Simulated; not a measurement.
# Si2PtLa, r2SCAN: a self-consistent calculation at fixed positions

Program: an electronic-structure code (development build), plane waves with its own PAW datasets. The cell is a crystal's, with a point defect. It was generated, and needn't be a real material.

## Input

Lengths are in Å, energies in eV and positions fractional. Keys for the starting density, mixing and convergence are left out.

```yaml
crystal:
  lattice:
    - [0.007316, 4.398747, 0.032652]
    - [4.2319, 0.007316, -0.073851]
    - [2.20426, 2.165604, -4.889863]
  atoms:
    - { symbol: Si, position: [0.332129, 0.396411, 0.220357] }
    - { symbol: Si, position: [0.618867, 0.616445, 0.734505] }
    - { symbol: Pt, position: [0.715302, 0.213202, 0.492532] }
    - { symbol: La, position: [0.952216, 0.986643, 0.032607] }
kpoints:
  mp_grid: { grid: [5, 5, 4], shift: [0.5, 0.0, 0.5] }
magnetization:
  spin_polarized: false
scf:
  occupations: { method: cold, width: 0.2251 }
  lower_state_search: "off"
hamiltonian:
  pseudopotentials: { kind: paw }
  xc: r2scan
basis:
  ecutwfc: 500
```

## Result

- Free energy: -20082.5304 eV per cell, -5020.6326 eV per atom (its zero depends on the PAW datasets)
- Energy extrapolated to zero smearing: -20082.5303 eV per cell
- Valence electrons: 37
- k-points at the start of the run: 50
- Spin: not polarised

Electrons near each atom are the smooth valence density's integral over a sphere (radii in Å: Si 1.40, Pt 1.40, La 1.40). The spheres may overlap, only waves up to 11 Å⁻¹ are summed, and the values aren't ionic charges.

| Atom | Electrons |
|---|---|
| Si 1 | 3.36 |
| Si 2 | 3.50 |
| Pt 3 | 17.20 |
| La 4 | 8.19 |

Long-wave Fourier components of the smooth valence density, as the integral over the cell of the density times exp(-iG·r), in electrons:

| h k l | d, Å | Re | Im |
|---|---|---|---|
| 0 0 1 | 4.867 | -7.52 | -2.15 |
| 1 0 0 | 4.031 | 0.30 | 14.6 |
| 1 0 1 | 3.985 | 6.31 | -13.3 |
| 0 1 1 | 3.930 | -0.49 | 11.8 |
| 0 1 0 | 3.831 | 5.82 | -12.1 |
| 1 1 1 | 3.055 | -3.60 | -4.01 |
| 1 -1 0 | 3.043 | -5.01 | 1.47 |
| 1 0 -1 | 2.630 | 5.19 | -7.76 |
| 1 -1 -1 | 2.623 | 12.0 | 0.64 |
| 0 1 2 | 2.619 | 6.72 | -9.58 |
| 1 1 2 | 2.604 | 11.2 | 4.84 |
| 1 0 2 | 2.592 | 0.61 | 8.66 |
| 1 1 0 | 2.570 | 11.1 | 5.10 |
| 1 -1 1 | 2.540 | 12.3 | 0.43 |

This state isn't known to be the ground state.
